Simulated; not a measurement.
# YPd2Si2, PBE: a self-consistent calculation at fixed positions

Program: an electronic-structure code (development build), plane waves with its own PAW datasets. The cell is strained, with displaced atoms. It was generated, and needn't be a real material.

## Input

Lengths are in Å, energies in eV and positions fractional. Keys for the starting density, mixing and convergence are left out.

```yaml
crystal:
  lattice:
    - [-0.093073, 4.15958, 0.002465]
    - [4.191775, -0.093073, 0.050599]
    - [1.988988, 2.030313, -4.833979]
  atoms:
    - { symbol: "Y", position: [0.98344, 0.980635, 0.9969] }
    - { symbol: Pd, position: [0.74827, 0.243639, 0.505263] }
    - { symbol: Pd, position: [0.257922, 0.705403, 0.506837] }
    - { symbol: Si, position: [0.35371, 0.41521, 0.252386] }
    - { symbol: Si, position: [0.657436, 0.620749, 0.739618] }
kpoints:
  mp_grid: { grid: [5, 5, 4], shift: [0.5, 0.5, 0.0] }
magnetization:
  spin_polarized: false
scf:
  occupations: { method: fermi_dirac }
  lower_state_search: "off"
hamiltonian:
  pseudopotentials: { kind: paw }
  xc: pbe
basis:
  ecutwfc: 420
```

## Result

- Free energy: -19069.8597 eV per cell, -3813.9719 eV per atom (its zero depends on the PAW datasets)
- Energy extrapolated to zero smearing: -19069.8181 eV per cell
- Valence electrons: 55
- k-points at the start of the run: 51
- Spin: not polarised

Electrons near each atom are the smooth valence density's integral over a sphere (radii in Å: Y 1.40, Pd 1.40, Si 1.40). The spheres may overlap, only waves up to 11 Å⁻¹ are summed, and the values aren't ionic charges.

| Atom | Electrons |
|---|---|
| Y 1 | 8.84 |
| Pd 2 | 17.67 |
| Pd 3 | 17.78 |
| Si 4 | 3.96 |
| Si 5 | 3.84 |

Long-wave Fourier components of the smooth valence density, as its integral over the cell times exp(-iG·r), in electrons:

| h k l | d, Å | Re | Im |
|---|---|---|---|
| 0 0 1 | 4.859 | -22.4 | 1.30 |
| 0 1 0 | 3.881 | 0.41 | 0.64 |
| 1 0 0 | 3.824 | 3.66 | 0.80 |
| 1 0 1 | 3.819 | 4.62 | 0.81 |
| 0 1 1 | 3.812 | 7.62 | 1.52 |
| 1 -1 0 | 3.018 | -15.5 | 4.25 |
| 1 1 1 | 2.886 | -15.7 | -1.38 |
| 0 1 -1 | 2.593 | 7.59 | 0.83 |
| 1 -1 1 | 2.583 | 24.2 | -4.31 |
| 1 0 -1 | 2.558 | 5.73 | 0.32 |
| 1 0 2 | 2.553 | 4.16 | 0.68 |
| 1 -1 -1 | 2.545 | 23.4 | -3.02 |
| 0 1 2 | 2.533 | 2.87 | 0.41 |
| 1 1 0 | 2.502 | 23.3 | 3.68 |

This state isn't known to be the ground state.
